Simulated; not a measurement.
# Cl6K2Yb, a composed functional: a self-consistent calculation at fixed positions

Program: an electronic-structure code (development build), plane waves with its own PAW datasets. The cell is a known structure type with other elements put in, then strained and with its atoms displaced. It was generated, and needn't be a real material.

## Input

Lengths are in Å, energies in eV and positions fractional. Keys for the starting density, mixing and convergence are left out.

```yaml
crystal:
  lattice:
    - [-0.003856, 4.900486, 4.908555]
    - [4.911277, -0.006232, 4.910931]
    - [4.90208, 4.893665, 0.002965]
  atoms:
    - { symbol: Cl, position: [0.737199, 0.225807, 0.266505] }
    - { symbol: Cl, position: [0.261955, 0.732306, 0.237263] }
    - { symbol: Cl, position: [0.196151, 0.745539, 0.795473] }
    - { symbol: Cl, position: [0.744507, 0.252871, 0.777224] }
    - { symbol: Cl, position: [0.271568, 0.217315, 0.747535] }
    - { symbol: Cl, position: [0.752717, 0.747685, 0.273459] }
    - { symbol: K, position: [0.265593, 0.235136, 0.246929] }
    - { symbol: K, position: [0.708061, 0.782675, 0.76641] }
    - { symbol: Yb, position: [0.9671, 0.018414, 0.011157] }
kpoints:
  mp_grid: { grid: [3, 3, 3], shift: [0.0, 0.0, 0.0] }
magnetization:
  spin_polarized: false
scf:
  occupations: { method: fermi_dirac }
  lower_state_search: standard
hamiltonian:
  pseudopotentials: { kind: paw }
  xc: { exchange: r2scan, correlation: pbe }
basis:
  ecutwfc: 500
```

## Result

- Free energy: -23406.7935 eV per cell, -2600.7548 eV per atom (its zero depends on the PAW datasets)
- Energy extrapolated to zero smearing: -23406.6421 eV per cell
- Valence electrons: 84
- k-points at the start of the run: 14
- Spin: not polarised

Electrons near each atom are the smooth valence density's integral over a sphere (radii in Å: Cl 1.28, K 1.40, Yb 1.40). The spheres may overlap, only waves up to 11 Å⁻¹ are summed, and the values aren't ionic charges.

| Atom | Electrons |
|---|---|
| Cl 1 | 6.34 |
| Cl 2 | 6.21 |
| Cl 3 | 6.27 |
| Cl 4 | 6.37 |
| Cl 5 | 6.26 |
| Cl 6 | 6.29 |
| K 7 | 7.80 |
| K 8 | 7.81 |
| Yb 9 | 22.53 |

Long-wave Fourier components of the smooth valence density, as its integral over the cell times exp(-iG·r), in electrons:

| h k l | d, Å | Re | Im |
|---|---|---|---|
| 0 1 0 | 5.671 | 24.1 | -2.33 |
| 1 0 0 | 5.668 | 18.0 | 4.41 |
| 1 1 1 | 5.662 | 23.7 | 0.38 |
| 0 0 1 | 5.657 | 23.3 | -1.71 |
| 0 1 1 | 4.909 | 17.3 | -0.79 |
| 1 1 0 | 4.908 | 16.8 | 4.63 |
| 1 0 1 | 4.900 | 17.3 | 1.52 |
| 1 2 1 | 3.473 | 20.5 | -4.55 |
| 1 -1 0 | 3.473 | 18.9 | 5.15 |
| 1 0 -1 | 3.469 | 20.1 | 3.26 |
| 2 1 1 | 3.468 | 19.5 | 8.61 |
| 0 1 -1 | 3.468 | 20.2 | -0.90 |
| 1 1 2 | 3.463 | 20.6 | -1.03 |
| 0 2 1 | 2.962 | 10.6 | -4.08 |

This state isn't known to be the ground state.
